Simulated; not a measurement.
# AgO6CrBa2, r2SCAN +U: a self-consistent calculation at fixed positions

Program: an electronic-structure code (development build), plane waves with its own PAW datasets. The cell is a known structure type with other elements put in, then strained and with its atoms displaced. It was generated, and needn't be a real material.

## Input

Lengths are in Å, energies in eV and positions fractional. Keys for the starting density, mixing and convergence are left out.

```yaml
crystal:
  lattice:
    - [-0.060584, 4.036572, 4.100259]
    - [4.126465, -0.044423, 4.084098]
    - [4.081139, 3.975085, 0.000903]
  atoms:
    - { symbol: Ag, position: [0.031915, 0.978937, 0.008611] }
    - { symbol: O, position: [0.735509, 0.317381, 0.226708] }
    - { symbol: O, position: [0.27746, 0.696667, 0.267966] }
    - { symbol: O, position: [0.270488, 0.755736, 0.714871] }
    - { symbol: O, position: [0.740854, 0.270585, 0.729746] }
    - { symbol: O, position: [0.304559, 0.237231, 0.710003] }
    - { symbol: O, position: [0.727786, 0.742895, 0.273862] }
    - { symbol: Cr, position: [0.518409, 0.47901, 0.471812], spin: 3.0 }
    - { symbol: Ba, position: [0.25159, 0.231664, 0.266292] }
    - { symbol: Ba, position: [0.778472, 0.705448, 0.762442] }
kpoints:
  mp_grid: { grid: [4, 4, 4], shift: [0.0, 0.0, 0.0] }
magnetization:
  spin_polarized: true
scf:
  occupations: { method: fermi_dirac, width: 0.0703 }
hamiltonian:
  pseudopotentials: { kind: paw }
  xc: r2scan
  hubbard:
    projectors: all-electron-ortho-atomic
    sites: [{ species: Cr, l: d, u_eff: 2.48 }]
basis:
  ecutwfc: 500
```

## Result

- Free energy: -26327.4061 eV per cell, -2632.7406 eV per atom (its zero depends on the PAW datasets)
- Energy extrapolated to zero smearing: -26327.3803 eV per cell
- Valence electrons: 89
- k-points at the start of the run: 36
- Spin: collinear
- Total spin moment of the cell: about -0.6 μB

Electrons near each atom are the smooth valence density's integral over a sphere (radii in Å: Ag 1.40, O 0.95, Cr 1.40, Ba 1.40). The spheres may overlap, only waves up to 11 Å⁻¹ are summed, and the values aren't ionic charges. The spin moments are the program's own, from other spheres that don't overlap.

| Atom | Electrons | Spin moment, μB |
|---|---|---|
| Ag 1 | 18.16 | -0.39 |
| O 2 | 5.77 | -0.09 |
| O 3 | 5.73 | -0.14 |
| O 4 | 5.58 | -0.40 |
| O 5 | 5.61 | -0.25 |
| O 6 | 5.67 | -0.15 |
| O 7 | 5.62 | -0.26 |
| Cr 8 | 15.06 | 0.93 |
| Ba 9 | 7.39 | 0.00 |
| Ba 10 | 7.41 | 0.00 |

Eigenvalues of the Hubbard occupation matrices (spin up; spin down):

- Cr 8 3d: 0.41 0.44 0.48 0.51 0.90; 0.20 0.27 0.27 0.40 0.41

Long-wave Fourier components of the smooth valence density, as its integral over the cell times exp(-iG·r), in electrons:

| h k l | d, Å | Re | Im |
|---|---|---|---|
| 1 0 0 | 4.769 | 0.12 | -1.57 |
| 0 1 0 | 4.744 | -1.00 | 0.65 |
| 1 1 1 | 4.676 | 2.99 | -3.92 |
| 0 0 1 | 4.674 | 0.47 | -2.93 |
| 0 1 1 | 4.133 | 24.8 | 6.07 |
| 1 1 0 | 4.092 | 25.1 | -3.62 |
| 1 0 1 | 4.027 | 25.1 | 0.55 |
| 1 -1 0 | 2.922 | 18.4 | -9.92 |
| 1 0 -1 | 2.913 | 19.4 | -2.00 |
| 1 2 1 | 2.902 | 18.6 | 7.47 |
| 2 1 1 | 2.876 | 18.2 | -3.60 |
| 0 1 -1 | 2.864 | 17.8 | -0.74 |
| 1 1 2 | 2.848 | 17.6 | -0.37 |
| 1 -1 -1 | 2.506 | -0.14 | 1.63 |

This state isn't known to be the ground state.
